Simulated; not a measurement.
# Cu4S4, PBE with spin-orbit coupling: a self-consistent calculation at fixed positions

Program: an electronic-structure code (development build), plane waves with its own PAW datasets. The cell is a known structure type with other elements put in, at an estimated volume. It was generated, and needn't be a real material.

## Input

Lengths are in Å, energies in eV and positions fractional. Keys for the starting density, mixing and convergence are left out.

```yaml
crystal:
  lattice:
    - [1.700997, 2.94621, 0.0]
    - [-1.700997, 2.94621, 0.0]
    - [0.0, 0.0, 14.468697]
  atoms:
    - { symbol: Cu, position: [0.0, 0.0, 0.075], spin: 1, spin_axis: [0.5, 0.86603, 0.0] }
    - { symbol: Cu, position: [0.0, 0.0, 0.925], spin: 1, spin_axis: [0.5, 0.86603, 0.0] }
    - { symbol: S, position: [0.3333, 0.3334, 0.65] }
    - { symbol: S, position: [0.3334, 0.3333, 0.35] }
    - { symbol: S, position: [0.6667, 0.6666, 0.15] }
    - { symbol: S, position: [0.6666, 0.6667, 0.85] }
    - { symbol: Cu, position: [0.6667, 0.6666, 0.575], spin: 1, spin_axis: [0.5, 0.86603, 0.0] }
    - { symbol: Cu, position: [0.6666, 0.6667, 0.425], spin: 1, spin_axis: [0.5, 0.86603, 0.0] }
kpoints:
  mp_grid: { grid: [6, 6, 2], shift: [0.0, 0.0, 0.0] }
magnetization:
  noncollinear: true
  spin_orbit: true
scf:
  occupations: { method: methfessel_paxton, width: 0.0141 }
hamiltonian:
  pseudopotentials: { kind: paw_fr }
  xc: pbe
basis:
  ecutwfc: 420
```

## Result

- Free energy: -30107.9013 eV per cell, -3763.4877 eV per atom (its zero depends on the PAW datasets)
- Energy extrapolated to zero smearing: -30107.9012 eV per cell
- Valence electrons: 100
- k-points at the start of the run: 72
- Spin: spinor wavefunctions, with every site's spin moment under 0.01 μB

Electrons near each atom are the smooth valence density's integral over a sphere (radii in Å: Cu 1.40, S 1.32). The spheres may overlap, only waves up to 11 Å⁻¹ are summed, and the values aren't ionic charges.

| Atom | Electrons |
|---|---|
| Cu 1 | 18.83 |
| Cu 2 | 18.83 |
| S 3 | 5.29 |
| S 4 | 5.29 |
| S 5 | 5.28 |
| S 6 | 5.28 |
| Cu 7 | 18.83 |
| Cu 8 | 18.83 |

Long-wave Fourier components of the smooth valence density, as its integral over the cell times exp(-iG·r), in electrons:

| h k l | d, Å | Re | Im |
|---|---|---|---|
| 0 0 2 | 7.234 | 35.8 | 0.00 |
| 0 0 4 | 3.617 | -30.2 | 0.00 |
| 0 1 0 | 2.946 | 9.34 | 24.9 |
| 1 0 0 | 2.946 | 9.34 | 24.9 |
| 1 1 0 | 2.946 | 9.35 | -24.9 |
| 0 1 1 | 2.887 | 38.1 | -17.0 |
| 0 1 -1 | 2.887 | 38.1 | -17.0 |
| 1 0 1 | 2.887 | 38.1 | -17.0 |
| 1 0 -1 | 2.887 | 38.1 | -17.0 |
| 1 1 1 | 2.887 | 38.1 | 17.0 |
| 1 1 -1 | 2.887 | 38.1 | 17.0 |
| 0 1 2 | 2.729 | 9.41 | 14.1 |
| 0 1 -2 | 2.729 | 9.42 | 14.1 |
| 1 0 2 | 2.729 | 9.42 | 14.1 |

This state isn't known to be the ground state.
